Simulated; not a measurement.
# Cu2Ir4S8Se, a composed functional: a self-consistent calculation at fixed positions

Program: an electronic-structure code (development build), plane waves with its own PAW datasets. The cell is a crystal's, with a point defect. It was generated, and needn't be a real material.

## Input

Lengths are in Å, energies in eV and positions fractional. Keys for the starting density, mixing and convergence are left out.

```yaml
crystal:
  lattice:
    - [-0.080979, 5.045857, 5.199712]
    - [4.952934, -0.08171, 5.200444]
    - [4.886761, 4.980415, -0.015537]
  atoms:
    - { symbol: Cu, position: [0.02326, 0.989017, 0.981354] }
    - { symbol: Cu, position: [0.238687, 0.243744, 0.267648] }
    - { symbol: Ir, position: [0.626522, 0.622937, 0.628228] }
    - { symbol: Ir, position: [0.142033, 0.605357, 0.635592] }
    - { symbol: Ir, position: [0.617289, 0.639287, 0.130461] }
    - { symbol: Ir, position: [0.600577, 0.136023, 0.650827] }
    - { symbol: S, position: [0.372514, 0.386757, 0.385594] }
    - { symbol: S, position: [0.432097, 0.846008, 0.868807] }
    - { symbol: S, position: [0.36607, 0.370677, 0.86039] }
    - { symbol: S, position: [0.868177, 0.391758, 0.876544] }
    - { symbol: S, position: [0.838635, 0.386407, 0.392174] }
    - { symbol: S, position: [0.86912, 0.86095, 0.862501] }
    - { symbol: S, position: [0.383838, 0.858603, 0.386408] }
    - { symbol: S, position: [0.868388, 0.865605, 0.392807] }
    - { symbol: Se, position: [0.8991, 0.692751, 0.173455] }
kpoints:
  mp_grid: { grid: [3, 3, 3], shift: [0.0, 0.5, 0.5] }
magnetization:
  spin_polarized: false
scf:
  occupations: { method: gaussian, width: 0.0812 }
  lower_state_search: "off"
hamiltonian:
  pseudopotentials: { kind: paw }
  xc: { exchange: rpw86, correlation: pbe }
basis:
  ecutwfc: 420
```

## Result

- Free energy: -74185.4108 eV per cell, -4945.6941 eV per atom (its zero depends on the PAW datasets)
- Energy extrapolated to zero smearing: -74185.4047 eV per cell
- Valence electrons: 170
- k-points at the start of the run: 14
- Spin: not polarised

Electrons near each atom are the smooth valence density's integral over a sphere (radii in Å: Cu 1.40, Ir 1.40, S 1.32, Se 1.40). The spheres may overlap, only waves up to 11 Å⁻¹ are summed, and the values aren't ionic charges.

| Atom | Electrons |
|---|---|
| Cu 1 | 18.75 |
| Cu 2 | 18.70 |
| Ir 3 | 16.11 |
| Ir 4 | 16.08 |
| Ir 5 | 16.26 |
| Ir 6 | 16.08 |
| S 7 | 5.46 |
| S 8 | 5.67 |
| S 9 | 5.68 |
| S 10 | 5.40 |
| S 11 | 5.81 |
| S 12 | 5.94 |
| S 13 | 5.51 |
| S 14 | 5.50 |
| Se 15 | 16.12 |

Long-wave Fourier components of the smooth valence density, as its integral over the cell times exp(-iG·r), in electrons:

| h k l | d, Å | Re | Im |
|---|---|---|---|
| 0 1 0 | 5.914 | -10.8 | 18.4 |
| 1 0 0 | 5.913 | 4.12 | 8.22 |
| 0 0 1 | 5.808 | 1.88 | -3.34 |
| 1 1 1 | 5.785 | -5.94 | 11.1 |
| 1 1 0 | 5.208 | -14.7 | 4.25 |
| 1 0 1 | 5.052 | 13.5 | -5.78 |
| 0 1 1 | 4.959 | 13.9 | 13.6 |
| 0 1 -1 | 3.632 | 19.1 | 5.24 |
| 2 1 1 | 3.620 | 25.7 | 13.2 |
| 1 0 -1 | 3.596 | 28.5 | 14.0 |
| 1 -1 0 | 3.592 | 35.1 | -12.0 |
| 1 2 1 | 3.586 | 19.6 | 0.79 |
| 1 1 2 | 3.488 | 41.5 | 0.97 |
| 1 2 0 | 3.126 | 26.3 | 16.2 |

This state isn't known to be the ground state.
